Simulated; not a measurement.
# O12Co2Ru2Sr4, PBE +U: a self-consistent calculation at fixed positions

Program: an electronic-structure code (development build), plane waves with its own PAW datasets. The cell is a known structure type with other elements put in, at an estimated volume. It was generated, and needn't be a real material.

## Input

Lengths are in Å, energies in eV and positions fractional. Keys for the starting density, mixing and convergence are left out.

```yaml
crystal:
  lattice:
    - [0.0, 11.1714326, 0.0]
    - [5.5857163, 0.0, 0.0]
    - [2.79285865, 2.79285865, -3.991964]
  atoms:
    - { symbol: O, position: [0.1141, 0.2897, 0.0] }
    - { symbol: O, position: [0.6141, 0.2897, 0.0] }
    - { symbol: O, position: [0.14485, 0.7718, 0.0] }
    - { symbol: O, position: [0.64485, 0.7718, 0.0] }
    - { symbol: O, position: [0.3859, 0.7103, 0.0] }
    - { symbol: O, position: [0.8859, 0.7103, 0.0] }
    - { symbol: O, position: [0.35515, 0.2282, 0.0] }
    - { symbol: O, position: [0.85515, 0.2282, 0.0] }
    - { symbol: Co, position: [0.0, 0.0, 0.0] }
    - { symbol: Co, position: [0.5, 0.0, 0.0] }
    - { symbol: Ru, position: [0.25, 0.5, 0.0] }
    - { symbol: Ru, position: [0.75, 0.5, 0.0] }
    - { symbol: Sr, position: [0.375, 0.25, 0.5] }
    - { symbol: Sr, position: [0.875, 0.25, 0.5] }
    - { symbol: Sr, position: [0.125, 0.75, 0.5] }
    - { symbol: Sr, position: [0.625, 0.75, 0.5] }
    - { symbol: O, position: [0.12875, 0.2575, 0.485] }
    - { symbol: O, position: [0.62875, 0.2575, 0.485] }
    - { symbol: O, position: [0.37125, 0.7425, 0.515] }
    - { symbol: O, position: [0.87125, 0.7425, 0.515] }
kpoints:
  mp_grid: { grid: [2, 4, 5], shift: [0.5, 0.0, 0.5] }
magnetization:
  spin_polarized: true
scf:
  occupations: { method: fermi_dirac, width: 0.032 }
hamiltonian:
  pseudopotentials: { kind: paw }
  xc: pbe
  hubbard: { projectors: atomic, sites: [{ species: Co, l: d, u_eff: 4.81 }] }
basis:
  ecutwfc: 420
```

## Result

- Free energy: -42997.6475 eV per cell, -2149.8824 eV per atom (its zero depends on the PAW datasets)
- Energy extrapolated to zero smearing: -42997.6301 eV per cell
- Valence electrons: 178
- k-points at the start of the run: 20 (the crystal's symmetry wasn't imposed)
- Spin: collinear
- Total spin moment of the cell: about 4.0 μB

Electrons near each atom are the smooth valence density's integral over a sphere (radii in Å: O 0.95, Co 1.39, Ru 1.40, Sr 1.40). The spheres may overlap, only waves up to 11 Å⁻¹ are summed, and the values aren't ionic charges. The spin moments are the program's own, from other spheres that don't overlap.

| Atom | Electrons | Spin moment, μB |
|---|---|---|
| O 1 | 5.69 | 0.07 |
| O 2 | 5.69 | 0.10 |
| O 3 | 5.69 | 0.07 |
| O 4 | 5.69 | 0.10 |
| O 5 | 5.69 | 0.10 |
| O 6 | 5.69 | 0.07 |
| O 7 | 5.69 | 0.10 |
| O 8 | 5.69 | 0.07 |
| Co 9 | 16.59 | -2.52 |
| Co 10 | 16.58 | 2.59 |
| Ru 11 | 16.12 | 0.96 |
| Ru 12 | 16.12 | 0.96 |
| Sr 13 | 8.03 | 0.01 |
| Sr 14 | 8.03 | 0.01 |
| Sr 15 | 8.03 | 0.01 |
| Sr 16 | 8.03 | 0.01 |
| O 17 | 5.69 | 0.07 |
| O 18 | 5.69 | 0.10 |
| O 19 | 5.69 | 0.10 |
| O 20 | 5.69 | 0.07 |

Long-wave Fourier components of the smooth valence density, as the integral over the cell of the density times exp(-iG·r), in electrons:

| h k l | d, Å | Re | Im |
|---|---|---|---|
| 0 1 1 | 4.577 | 0.99 | 0.00 |
| 2 0 1 | 4.577 | 1.02 | 0.00 |
| 0 1 0 | 4.577 | 0.99 | 0.00 |
| 2 0 0 | 4.577 | 0.99 | 0.00 |
| 0 0 1 | 3.992 | 47.0 | 0.00 |
| 2 -1 0 | 3.950 | 45.4 | 0.00 |
| 2 1 1 | 3.950 | 45.4 | 0.00 |
| 2 1 2 | 2.808 | 40.4 | 0.00 |
| 2 -1 1 | 2.808 | 40.4 | 0.00 |
| 2 -1 -1 | 2.808 | 40.3 | 0.00 |
| 2 1 0 | 2.808 | 40.3 | 0.00 |
| 0 2 1 | 2.793 | 44.0 | 0.00 |
| 4 0 1 | 2.793 | 44.1 | 0.00 |
| 0 1 2 | 2.403 | 7.54 | 0.00 |

This state isn't known to be the ground state.
